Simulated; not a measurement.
# Sb2Na2Ti2O, r2SCAN: a self-consistent calculation at fixed positions

Program: an electronic-structure code (development build), plane waves with its own PAW datasets. The cell is strained, with displaced atoms. It was generated, and needn't be a real material.

## Input

Lengths are in Å, energies in eV and positions fractional. Keys for the starting density, mixing and convergence are left out.

```yaml
crystal:
  lattice:
    - [0.060469, 4.226811, -0.026565]
    - [4.067309, 0.060469, -0.014627]
    - [2.093051, 2.196603, -8.166225]
  atoms:
    - { symbol: Sb, position: [0.128219, 0.105605, 0.740935] }
    - { symbol: Sb, position: [0.862779, 0.918635, 0.225844] }
    - { symbol: Na, position: [0.329732, 0.300612, 0.353769] }
    - { symbol: Na, position: [0.631946, 0.691677, 0.621579] }
    - { symbol: Ti, position: [0.500502, 0.014224, 0.984821] }
    - { symbol: Ti, position: [0.992617, 0.518533, 0.982186] }
    - { symbol: O, position: [0.44447, 0.458974, 0.031801] }
kpoints:
  mp_grid: { grid: [5, 5, 3], shift: [0.0, 0.0, 0.5] }
magnetization:
  spin_polarized: true
scf:
  occupations: { method: methfessel_paxton, width: 0.0701 }
hamiltonian:
  pseudopotentials: { kind: paw }
  xc: r2scan
basis:
  ecutwfc: 500
```

## Result

- Free energy: -21558.1440 eV per cell, -3079.7349 eV per atom (its zero depends on the PAW datasets)
- Energy extrapolated to zero smearing: -21558.1436 eV per cell
- Valence electrons: 78
- k-points at the start of the run: 38
- Spin: collinear
- Total spin moment of the cell: about 1.8 μB

Electrons near each atom are the smooth valence density's integral over a sphere (radii in Å: Sb 1.40, Na 1.40, Ti 1.40, O 0.95). The spheres may overlap, only waves up to 11 Å⁻¹ are summed, and the values aren't ionic charges. The spin moments are the program's own, from other spheres that don't overlap.

| Atom | Electrons | Spin moment, μB |
|---|---|---|
| Sb 1 | 13.34 | -0.04 |
| Sb 2 | 13.34 | -0.02 |
| Na 3 | 8.32 | 0.00 |
| Na 4 | 8.32 | 0.00 |
| Ti 5 | 11.09 | 0.53 |
| Ti 6 | 11.00 | 0.58 |
| O 7 | 5.74 | -0.01 |

Long-wave Fourier components of the smooth valence density, as its integral over the cell times exp(-iG·r), in electrons:

| h k l | d, Å | Re | Im |
|---|---|---|---|
| 0 0 1 | 8.145 | 17.7 | 0.36 |
| 1 0 1 | 4.103 | 8.76 | 1.50 |
| 1 0 0 | 4.077 | 1.54 | -1.94 |
| 0 0 2 | 4.072 | -1.22 | -3.19 |
| 0 1 1 | 3.951 | 0.90 | -0.53 |
| 0 1 0 | 3.938 | 8.30 | -2.56 |
| 1 0 2 | 3.355 | -4.56 | 1.47 |
| 1 0 -1 | 3.314 | -3.91 | -0.59 |
| 0 1 2 | 3.265 | -6.16 | 1.05 |
| 0 1 -1 | 3.244 | -1.02 | -0.68 |
| 1 1 1 | 2.973 | 20.1 | 5.37 |
| 1 -1 0 | 2.888 | 19.6 | 1.61 |
| 1 1 2 | 2.806 | -19.7 | -3.84 |
| 1 1 0 | 2.781 | -14.9 | 2.41 |

This state isn't known to be the ground state.
